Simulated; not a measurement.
# Li, r2SCAN: a self-consistent calculation at fixed positions

Program: an electronic-structure code (development build), plane waves with its own PAW datasets. The system is an isolated atom, molecule or cluster in a periodic box.

## Input

Lengths are in Å, energies in eV and positions fractional. Keys for the starting density, mixing and convergence are left out.

```yaml
crystal:
  lattice:
    - [9.412325, 0.0, 0.0]
    - [0.0, 8.675725, 0.0]
    - [0.0, 0.0, 9.383002]
  atoms:
    - { symbol: Li, position: [0.150139, 0.326387, 0.890068] }
kpoints:
  mp_grid: { grid: [1, 1, 1], shift: [0.0, 0.0, 0.0] }
magnetization:
  spin_polarized: false
scf:
  occupations: { method: fermi_dirac }
  lower_state_search: "off"
hamiltonian:
  pseudopotentials: { kind: paw }
  xc: r2scan
basis:
  ecutwfc: 500
```

## Result

- Free energy: -203.3794 eV per cell, -203.3794 eV per atom (its zero depends on the PAW datasets)
- Energy extrapolated to zero smearing: -203.3101 eV per cell
- Valence electrons: 3
- k-points at the start of the run: 1
- Spin: not polarised

Electrons near each atom are the smooth valence density's integral over a sphere (radii in Å: Li 1.40). The spheres may overlap, only waves up to 11 Å⁻¹ are summed, and the values aren't ionic charges.

| Atom | Electrons |
|---|---|
| Li 1 | 2.17 |

Long-wave Fourier components of the smooth valence density, as its integral over the cell times exp(-iG·r), in electrons:

| h k l | d, Å | Re | Im |
|---|---|---|---|
| 1 0 0 | 9.412 | 1.54 | -2.12 |
| 0 0 1 | 9.383 | 2.02 | 1.67 |
| 0 1 0 | 8.676 | -1.18 | -2.27 |
| 1 0 1 | 6.645 | 2.30 | -0.59 |
| 1 0 -1 | 6.645 | -0.15 | -2.37 |
| 1 1 0 | 6.379 | -2.31 | -0.34 |
| 1 -1 0 | 6.379 | 1.04 | 2.09 |
| 0 1 1 | 6.370 | 0.49 | -2.29 |
| 0 1 -1 | 6.370 | -2.15 | -0.91 |
| 1 1 1 | 5.276 | -1.46 | -1.62 |
| 1 1 -1 | 5.276 | -1.87 | 1.13 |
| 1 -1 1 | 5.276 | -0.49 | 2.13 |
| 1 -1 -1 | 5.276 | 2.00 | 0.88 |
| 2 0 0 | 4.706 | -0.65 | -2.00 |

This state isn't known to be the ground state.
